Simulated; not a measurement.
# Cr2, HSE06: a self-consistent calculation at fixed positions

Program: an electronic-structure code (development build), plane waves with its own PAW datasets. The cell is a known structure type with other elements put in, at an estimated volume. It was generated, and needn't be a real material.

## Input

Lengths are in Å, energies in eV and positions fractional. Keys for the starting density, mixing and convergence are left out.

```yaml
crystal:
  lattice:
    - [1.399038, 2.4232, 0.0]
    - [-1.399038, 2.4232, 0.0]
    - [0.0, 0.0, 4.438981]
  atoms:
    - { symbol: Cr, position: [0.33333, 0.33334, 0.25], spin: 3.0 }
    - { symbol: Cr, position: [0.66666, 0.66667, 0.75], spin: 3.0 }
kpoints:
  mp_grid: { grid: [7, 7, 4], shift: [0, 0, 0] }
magnetization:
  spin_polarized: true
scf:
  occupations: { method: cold, width: 0.0171 }
hamiltonian:
  pseudopotentials: { kind: paw }
  xc: hse06
basis:
  ecutwfc: 420
```

## Result

- Free energy: -6752.3797 eV per cell, -3376.1899 eV per atom (its zero depends on the PAW datasets)
- Energy extrapolated to zero smearing: -6752.3797 eV per cell
- Valence electrons: 28
- k-points at the start of the run: 24
- Spin: collinear
- Total spin moment of the cell: about 0.0 μB

Electrons near each atom are the smooth valence density's integral over a sphere (radii in Å: Cr 1.40). The spheres may overlap, only waves up to 11 Å⁻¹ are summed, and the values aren't ionic charges. The spin moments are the program's own, from other spheres that don't overlap.

| Atom | Electrons | Spin moment, μB |
|---|---|---|
| Cr 1 | 13.33 | -3.82 |
| Cr 2 | 13.33 | 3.83 |

Long-wave Fourier components of the smooth valence density, as its integral over the cell times exp(-iG·r), in electrons:

| h k l | d, Å | Re | Im |
|---|---|---|---|
| 0 1 0 | 2.423 | -8.03 | 0.01 |
| 1 0 0 | 2.423 | -8.03 | 0.00 |
| 1 1 0 | 2.423 | -8.03 | 0.00 |
| 0 0 2 | 2.220 | -14.7 | 0.00 |
| 0 1 1 | 2.127 | -12.3 | 0.00 |
| 0 1 -1 | 2.127 | 12.3 | 0.00 |
| 1 0 1 | 2.127 | -12.3 | 0.00 |
| 1 0 -1 | 2.127 | 12.3 | 0.00 |
| 1 1 1 | 2.127 | 12.3 | 0.00 |
| 1 1 -1 | 2.127 | -12.3 | 0.00 |
| 0 1 2 | 1.637 | 5.25 | 0.00 |
| 0 1 -2 | 1.637 | 5.25 | 0.00 |
| 1 0 2 | 1.637 | 5.25 | 0.00 |
| 1 0 -2 | 1.637 | 5.25 | 0.00 |

This state isn't known to be the ground state.
